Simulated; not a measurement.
# Mn2V2, a composed functional: a self-consistent calculation at fixed positions

Program: an electronic-structure code (development build), plane waves with its own PAW datasets. The cell is strained, with displaced atoms. It was generated, and needn't be a real material.

## Input

Lengths are in Å, energies in eV and positions fractional. Keys for the starting density, mixing and convergence are left out.

```yaml
crystal:
  lattice:
    - [5.932006, -0.12729, -0.171613]
    - [-0.063645, 2.849438, 0.015223]
    - [-0.085807, 0.015223, 2.912657]
  atoms:
    - { symbol: Mn, position: [0.037471, 0.941859, 0.977767] }
    - { symbol: Mn, position: [0.500895, 0.039305, 0.965568] }
    - { symbol: V, position: [0.245163, 0.404111, 0.519795] }
    - { symbol: V, position: [0.738636, 0.595256, 0.519047] }
kpoints:
  mp_grid: { grid: [3, 6, 6], shift: [0.5, 0.5, 0.5] }
magnetization:
  spin_polarized: false
scf:
  occupations: { method: methfessel_paxton, width: 0.1129 }
  lower_state_search: "off"
hamiltonian:
  pseudopotentials: { kind: paw }
  xc: { exchange: r2scan, correlation: pbe }
basis:
  ecutwfc: 500
```

## Result

- Free energy: -13639.6952 eV per cell, -3409.9238 eV per atom (its zero depends on the PAW datasets)
- Energy extrapolated to zero smearing: -13639.6953 eV per cell
- Valence electrons: 56
- k-points at the start of the run: 54
- Spin: not polarised

Electrons near each atom are the smooth valence density's integral over a sphere (radii in Å: Mn 1.40, V 1.40). The spheres may overlap, only waves up to 11 Å⁻¹ are summed, and the values aren't ionic charges.

| Atom | Electrons |
|---|---|
| Mn 1 | 15.16 |
| Mn 2 | 15.14 |
| V 3 | 12.86 |
| V 4 | 12.48 |

Long-wave Fourier components of the smooth valence density, as its integral over the cell times exp(-iG·r), in electrons:

| h k l | d, Å | Re | Im |
|---|---|---|---|
| 1 0 0 | 5.920 | -0.84 | -3.12 |
| 2 0 0 | 2.960 | 3.20 | -6.53 |
| 0 0 1 | 2.909 | 4.00 | 5.67 |
| 0 1 0 | 2.847 | 6.02 | 1.09 |
| 1 0 -1 | 2.673 | -0.16 | -1.34 |
| 1 -1 0 | 2.611 | 7.27 | -7.20 |
| 1 0 1 | 2.553 | 0.51 | -2.85 |
| 1 1 0 | 2.524 | -7.67 | 3.09 |
| 2 0 -1 | 2.138 | 26.0 | -3.65 |
| 2 -1 0 | 2.098 | 22.3 | -3.02 |
| 0 1 1 | 2.044 | 23.7 | 2.32 |
| 0 1 -1 | 2.026 | 23.4 | -0.53 |
| 2 0 1 | 2.017 | 25.7 | -1.12 |
| 2 1 0 | 2.009 | 24.1 | -1.69 |

This state isn't known to be the ground state.
